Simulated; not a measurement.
# AmO2, r2SCAN: a self-consistent calculation at fixed positions

Program: an electronic-structure code (development build), plane waves with its own PAW datasets. The cell matches entry 9008998 of the Crystallography Open Database, at 1.011 times its volume per atom.

## Input

Lengths are in Å, energies in eV and positions fractional. Keys for the starting density, mixing and convergence are left out.

```yaml
crystal:
  lattice:
    - [0.0, 2.698188, 2.698188]
    - [2.698188, 0.0, 2.698188]
    - [2.698188, 2.698188, 0.0]
  atoms:
    - { symbol: Am, position: [0.0, 0.0, 0.0] }
    - { symbol: O, position: [0.25, 0.25, 0.25] }
    - { symbol: O, position: [0.75, 0.75, 0.75] }
kpoints:
  mp_grid: { grid: [6, 6, 6], shift: [0.0, 0.0, 0.0] }
magnetization:
  spin_polarized: false
scf:
  occupations: { method: cold, width: 0.1269 }
hamiltonian:
  pseudopotentials: { kind: paw }
  xc: r2scan
basis:
  ecutwfc: 500
```

## Result

- Free energy: -16758.5769 eV per cell, -5586.1923 eV per atom (its zero depends on the PAW datasets)
- Energy extrapolated to zero smearing: -16758.5816 eV per cell
- Valence electrons: 29
- k-points at the start of the run: 112 (the crystal's symmetry wasn't imposed)
- Spin: not polarised

Electrons near each atom are the smooth valence density's integral over a sphere (radii in Å: Am 1.40, O 0.95). The spheres may overlap, only waves up to 11 Å⁻¹ are summed, and the values aren't ionic charges.

| Atom | Electrons |
|---|---|
| Am 1 | 14.35 |
| O 2 | 5.72 |
| O 3 | 5.72 |

Long-wave Fourier components of the smooth valence density, as the integral over the cell of the density times exp(-iG·r), in electrons:

| h k l | d, Å | Re | Im |
|---|---|---|---|
| 0 0 1 | 3.116 | 8.89 | 0.00 |
| 0 1 0 | 3.116 | 8.89 | 0.00 |
| 1 0 0 | 3.116 | 8.89 | 0.00 |
| 1 1 1 | 3.116 | 8.89 | 0.00 |
| 0 1 1 | 2.698 | -0.95 | 0.00 |
| 1 0 1 | 2.698 | -0.95 | 0.00 |
| 1 1 0 | 2.698 | -0.95 | 0.00 |
| 0 1 -1 | 1.908 | 9.73 | 0.00 |
| 1 0 -1 | 1.908 | 9.73 | 0.00 |
| 1 1 2 | 1.908 | 9.73 | 0.00 |
| 1 2 1 | 1.908 | 9.73 | 0.00 |
| 1 -1 0 | 1.908 | 9.73 | 0.00 |
| 2 1 1 | 1.908 | 9.73 | 0.00 |
| 0 1 2 | 1.627 | 2.65 | 0.00 |

This state isn't known to be the ground state.
